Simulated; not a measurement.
# CuY2, a composed functional: a self-consistent calculation at fixed positions

Program: an electronic-structure code (development build), plane waves with its own PAW datasets. The cell is a known structure type with other elements put in, at an estimated volume. It was generated, and needn't be a real material.

## Input

Lengths are in Å, energies in eV and positions fractional. Keys for the starting density, mixing and convergence are left out.

```yaml
crystal:
  lattice:
    - [1.785353, 3.09232, 0.0]
    - [-1.785353, 3.09232, 0.0]
    - [0.0, 0.0, 5.965907]
  atoms:
    - { symbol: Cu, position: [0.0, 0.0, 0.0] }
    - { symbol: "Y", position: [0.33333, 0.33334, 0.25] }
    - { symbol: "Y", position: [0.66667, 0.66666, 0.75] }
kpoints:
  mp_grid: { grid: [6, 6, 3], shift: [0.0, 0.0, 0.0] }
magnetization:
  spin_polarized: false
scf:
  occupations: { method: cold, width: 0.0269 }
  lower_state_search: "off"
hamiltonian:
  pseudopotentials: { kind: paw }
  xc: { exchange: slater, correlation: lyp }
basis:
  ecutwfc: 420
```

## Result

- Free energy: -13924.5542 eV per cell, -4641.5181 eV per atom (its zero depends on the PAW datasets)
- Energy extrapolated to zero smearing: -13924.5545 eV per cell
- Valence electrons: 41
- k-points at the start of the run: 17
- Spin: not polarised

Electrons near each atom are the smooth valence density's integral over a sphere (radii in Å: Cu 1.40, Y 1.40). The spheres may overlap, only waves up to 11 Å⁻¹ are summed, and the values aren't ionic charges.

| Atom | Electrons |
|---|---|
| Cu 1 | 19.13 |
| Y 2 | 9.16 |
| Y 3 | 9.16 |

Long-wave Fourier components of the smooth valence density, as its integral over the cell times exp(-iG·r), in electrons:

| h k l | d, Å | Re | Im |
|---|---|---|---|
| 0 0 1 | 5.966 | 17.7 | 0.00 |
| 0 1 0 | 3.092 | 9.40 | 0.00 |
| 1 0 0 | 3.092 | 9.40 | 0.00 |
| 1 1 0 | 3.092 | 9.40 | 0.00 |
| 0 0 2 | 2.983 | 4.09 | 0.00 |
| 0 1 1 | 2.745 | 5.65 | 0.00 |
| 0 1 -1 | 2.745 | 22.0 | 0.00 |
| 1 0 1 | 2.745 | 5.65 | 0.00 |
| 1 0 -1 | 2.745 | 22.0 | 0.00 |
| 1 1 1 | 2.745 | 22.0 | 0.00 |
| 1 1 -1 | 2.745 | 5.65 | 0.00 |
| 0 1 2 | 2.147 | 15.2 | 0.00 |
| 0 1 -2 | 2.147 | 15.1 | 0.00 |
| 1 0 2 | 2.147 | 15.2 | 0.00 |

This state isn't known to be the ground state.
